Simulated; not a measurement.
# MnGa6Gd2, r2SCAN: a self-consistent calculation at fixed positions

Program: an electronic-structure code (development build), plane waves with its own PAW datasets. The cell is strained, with displaced atoms. It was generated, and needn't be a real material.

## Input

Lengths are in Å, energies in eV and positions fractional. Keys for the starting density, mixing and convergence are left out.

```yaml
crystal:
  lattice:
    - [-0.140772, 4.398017, 4.429298]
    - [4.147118, -0.069261, 4.357787]
    - [4.231659, 4.411047, -0.153802]
  atoms:
    - { symbol: Mn, position: [0.501688, 0.514651, 0.513157] }
    - { symbol: Ga, position: [0.766985, 0.230479, 0.246819] }
    - { symbol: Ga, position: [0.199782, 0.770968, 0.256479] }
    - { symbol: Ga, position: [0.212439, 0.734451, 0.819561] }
    - { symbol: Ga, position: [0.81966, 0.225323, 0.753048] }
    - { symbol: Ga, position: [0.237441, 0.262111, 0.774177] }
    - { symbol: Ga, position: [0.785065, 0.779326, 0.230902] }
    - { symbol: Gd, position: [0.248696, 0.271079, 0.222188] }
    - { symbol: Gd, position: [0.761705, 0.749494, 0.728301] }
kpoints:
  mp_grid: { grid: [4, 4, 4], shift: [0.5, 0.5, 0.5] }
magnetization:
  spin_polarized: false
scf:
  occupations: { method: fermi_dirac }
  lower_state_search: standard
hamiltonian:
  pseudopotentials: { kind: paw }
  xc: r2scan
basis:
  ecutwfc: 500
```

## Result

- Free energy: -45325.2386 eV per cell, -5036.1376 eV per atom (its zero depends on the PAW datasets)
- Energy extrapolated to zero smearing: -45325.0769 eV per cell
- Valence electrons: 129
- k-points at the start of the run: 32
- Spin: not polarised

Electrons near each atom are the smooth valence density's integral over a sphere (radii in Å: Mn 1.40, Ga 1.40, Gd 1.40). The spheres may overlap, only waves up to 11 Å⁻¹ are summed, and the values aren't ionic charges.

| Atom | Electrons |
|---|---|
| Mn 1 | 14.84 |
| Ga 2 | 12.11 |
| Ga 3 | 12.15 |
| Ga 4 | 12.24 |
| Ga 5 | 12.05 |
| Ga 6 | 12.14 |
| Ga 7 | 12.19 |
| Gd 8 | 15.94 |
| Gd 9 | 15.91 |

Long-wave Fourier components of the smooth valence density, as its integral over the cell times exp(-iG·r), in electrons:

| h k l | d, Å | Re | Im |
|---|---|---|---|
| 0 0 1 | 5.160 | -4.77 | 0.05 |
| 1 0 0 | 5.144 | 3.52 | -0.40 |
| 0 1 0 | 5.028 | -10.3 | 1.26 |
| 1 1 1 | 4.924 | -4.64 | 1.66 |
| 1 1 0 | 4.465 | 6.65 | 8.28 |
| 1 0 1 | 4.438 | 8.29 | -7.69 |
| 0 1 1 | 4.255 | 7.15 | -6.07 |
| 0 1 -1 | 3.178 | 12.7 | 2.15 |
| 1 0 -1 | 3.163 | 15.1 | -7.58 |
| 2 1 1 | 3.118 | 18.1 | 6.37 |
| 1 -1 0 | 3.093 | 16.2 | 4.66 |
| 1 1 2 | 3.051 | 13.9 | 3.70 |
| 1 2 1 | 3.004 | 13.9 | 0.56 |
| 1 1 -1 | 2.730 | -14.4 | 3.94 |

This state isn't known to be the ground state.
